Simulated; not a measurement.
# Cd6Si2O7, revPBE: a self-consistent calculation at fixed positions

Program: an electronic-structure code (development build), plane waves with its own PAW datasets. The cell is a slab in vacuum. It was generated, and needn't be a real material.

## Input

Lengths are in Å, energies in eV and positions fractional. Keys for the starting density, mixing and convergence are left out.

```yaml
crystal:
  lattice:
    - [5.93712, 0.0, 0.0]
    - [-2.351585, 6.521517, 0.0]
    - [0.0, 0.0, 21.70347322]
  atoms:
    - { symbol: Cd, position: [0.031132, 0.152362, 0.39164238] }
    - { symbol: Cd, position: [0.733559, 0.156819, 0.60835762] }
    - { symbol: Cd, position: [0.495577, 0.981197, 0.45911829] }
    - { symbol: Cd, position: [0.385769, 0.682249, 0.39385995] }
    - { symbol: Cd, position: [0.263543, 0.324507, 0.53892078] }
    - { symbol: Cd, position: [0.363879, 0.625652, 0.60525541] }
    - { symbol: Si, position: [0.948506, 0.843632, 0.54136315] }
    - { symbol: Si, position: [0.804858, 0.459133, 0.45741268] }
    - { symbol: O, position: [0.040304, 0.394278, 0.44502641] }
    - { symbol: O, position: [0.717701, 0.914372, 0.55579656] }
    - { symbol: O, position: [0.608384, 0.28984, 0.4950569] }
    - { symbol: O, position: [0.064466, 0.777187, 0.6004224] }
    - { symbol: O, position: [0.145164, 0.017256, 0.50473753] }
    - { symbol: O, position: [0.693662, 0.522896, 0.39955639] }
    - { symbol: O, position: [0.878783, 0.658063, 0.49984151] }
kpoints:
  mp_grid: { grid: [3, 3, 1], shift: [0.5, 0.5, 0.0] }
magnetization:
  spin_polarized: false
scf:
  occupations: { method: cold, width: 0.0428 }
  lower_state_search: "off"
hamiltonian:
  pseudopotentials: { kind: paw }
  xc: revpbe
efield:
  axis: 3
  dipole_correction: true
basis:
  ecutwfc: 420
```

## Result

- Free energy: -54818.0321 eV per cell, -3654.5355 eV per atom (its zero depends on the PAW datasets)
- Energy extrapolated to zero smearing: -54818.0311 eV per cell
- Valence electrons: 170
- k-points at the start of the run: 5
- Spin: not polarised

Electrons near each atom are the smooth valence density's integral over a sphere (radii in Å: Cd 1.40, Si 1.40, O 0.95). The spheres may overlap, only waves up to 11 Å⁻¹ are summed, and the values aren't ionic charges.

| Atom | Electrons |
|---|---|
| Cd 1 | 18.69 |
| Cd 2 | 18.69 |
| Cd 3 | 18.78 |
| Cd 4 | 18.65 |
| Cd 5 | 18.79 |
| Cd 6 | 18.64 |
| Si 7 | 8.25 |
| Si 8 | 8.08 |
| O 9 | 5.82 |
| O 10 | 5.82 |
| O 11 | 5.85 |
| O 12 | 5.76 |
| O 13 | 5.85 |
| O 14 | 5.80 |
| O 15 | 6.12 |

Long-wave Fourier components of the smooth valence density, as its integral over the cell times exp(-iG·r), in electrons:

| h k l | d, Å | Re | Im |
|---|---|---|---|
| 0 0 1 | 21.703 | -147 | -0.34 |
| 0 0 2 | 10.852 | 87.6 | 0.49 |
| 0 0 3 | 7.234 | -18.8 | -0.41 |
| 0 1 0 | 6.521 | 5.56 | -8.24 |
| 0 1 1 | 6.246 | -4.91 | 7.09 |
| 0 1 -1 | 6.246 | -6.73 | 10.1 |
| 0 1 2 | 5.590 | 4.67 | -6.50 |
| 0 1 -2 | 5.590 | 8.35 | -12.7 |
| 1 0 0 | 5.585 | -14.0 | -15.0 |
| 0 0 4 | 5.426 | -32.0 | 0.17 |
| 1 0 1 | 5.409 | 7.60 | 9.41 |
| 1 0 -1 | 5.409 | 17.6 | 17.2 |
| 1 -1 0 | 5.203 | -7.13 | 42.0 |
| 1 -1 1 | 5.059 | 6.04 | -38.2 |

This state isn't known to be the ground state.
